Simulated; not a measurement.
# Zn2Fe4O8, PBE +U: a self-consistent calculation at fixed positions

Program: an electronic-structure code (development build), plane waves with its own PAW datasets. The cell is strained, with displaced atoms. It was generated, and needn't be a real material. It carries a charge of +2 e.

## Input

Lengths are in Å, energies in eV and positions fractional. Keys for the starting density, mixing and convergence are left out.

```yaml
crystal:
  lattice:
    - [-0.121649, 4.331119, 4.336304]
    - [4.075836, 0.027539, 4.187116]
    - [4.095694, 4.201789, 0.007681]
  atoms:
    - { symbol: Zn, position: [0.997189, 0.00387, 0.995461] }
    - { symbol: Zn, position: [0.243107, 0.254268, 0.253045] }
    - { symbol: Fe, position: [0.635235, 0.62607, 0.6171] }
    - { symbol: Fe, position: [0.124951, 0.619446, 0.638039] }
    - { symbol: Fe, position: [0.620085, 0.629148, 0.118673] }
    - { symbol: Fe, position: [0.62936, 0.120054, 0.618555] }
    - { symbol: O, position: [0.362377, 0.386207, 0.37218] }
    - { symbol: O, position: [0.369464, 0.884714, 0.862777] }
    - { symbol: O, position: [0.38122, 0.376317, 0.875084] }
    - { symbol: O, position: [0.880803, 0.37023, 0.869152] }
    - { symbol: O, position: [0.871695, 0.380729, 0.374824] }
    - { symbol: O, position: [0.868106, 0.866801, 0.876707] }
    - { symbol: O, position: [0.380093, 0.876527, 0.369705] }
    - { symbol: O, position: [0.89113, 0.854267, 0.381755] }
kpoints:
  mp_grid: { grid: [4, 4, 4], shift: [0.0, 0.0, 0.0] }
magnetization:
  spin_polarized: true
scf:
  occupations: { method: fermi_dirac }
hamiltonian:
  pseudopotentials: { kind: paw }
  xc: pbe
  hubbard:
    projectors: all-electron-ortho-atomic
    sites: [{ species: Fe, l: d, u_eff: 6.79 }]
total_charge: 2
basis:
  ecutwfc: 420
```

## Result

- Free energy: -29104.0453 eV per cell, -2078.8604 eV per atom (its zero depends on the PAW datasets)
- Energy extrapolated to zero smearing: -29103.9416 eV per cell
- Valence electrons: 134
- k-points at the start of the run: 36
- Spin: collinear
- Total spin moment of the cell: about -18.1 μB

Electrons near each atom are the smooth valence density's integral over a sphere (radii in Å: Zn 1.40, Fe 1.40, O 0.95). The spheres may overlap, only waves up to 11 Å⁻¹ are summed, and the values aren't ionic charges. The spin moments are the program's own, from other spheres that don't overlap.

| Atom | Electrons | Spin moment, μB |
|---|---|---|
| Zn 1 | 12.55 | 0.05 |
| Zn 2 | 12.66 | 0.08 |
| Fe 3 | 15.27 | -3.97 |
| Fe 4 | 15.25 | -3.99 |
| Fe 5 | 15.18 | -4.02 |
| Fe 6 | 15.12 | -4.04 |
| O 7 | 5.64 | -0.04 |
| O 8 | 5.61 | -0.08 |
| O 9 | 5.63 | -0.04 |
| O 10 | 5.68 | -0.08 |
| O 11 | 5.63 | -0.10 |
| O 12 | 5.66 | -0.12 |
| O 13 | 5.63 | -0.04 |
| O 14 | 5.65 | -0.10 |

Long-wave Fourier components of the smooth valence density, as the integral over the cell of the density times exp(-iG·r), in electrons:

| h k l | d, Å | Re | Im |
|---|---|---|---|
| 1 0 0 | 5.024 | -7.50 | 9.30 |
| 1 1 1 | 4.833 | -7.92 | -8.95 |
| 0 0 1 | 4.825 | -9.11 | 9.79 |
| 0 1 0 | 4.795 | -9.64 | 9.63 |
| 1 1 0 | 4.254 | -2.28 | -0.23 |
| 1 0 1 | 4.250 | -0.84 | 0.20 |
| 0 1 1 | 4.144 | -0.08 | 0.49 |
| 2 1 1 | 3.062 | 16.8 | 0.57 |
| 1 0 -1 | 3.019 | 16.6 | -1.96 |
| 1 -1 0 | 3.002 | 16.5 | 1.14 |
| 0 1 -1 | 2.953 | 16.4 | -0.41 |
| 1 1 2 | 2.933 | 16.3 | -0.62 |
| 1 2 1 | 2.921 | 16.4 | -1.30 |
| 2 1 0 | 2.615 | 21.8 | 21.7 |

This state isn't known to be the ground state.
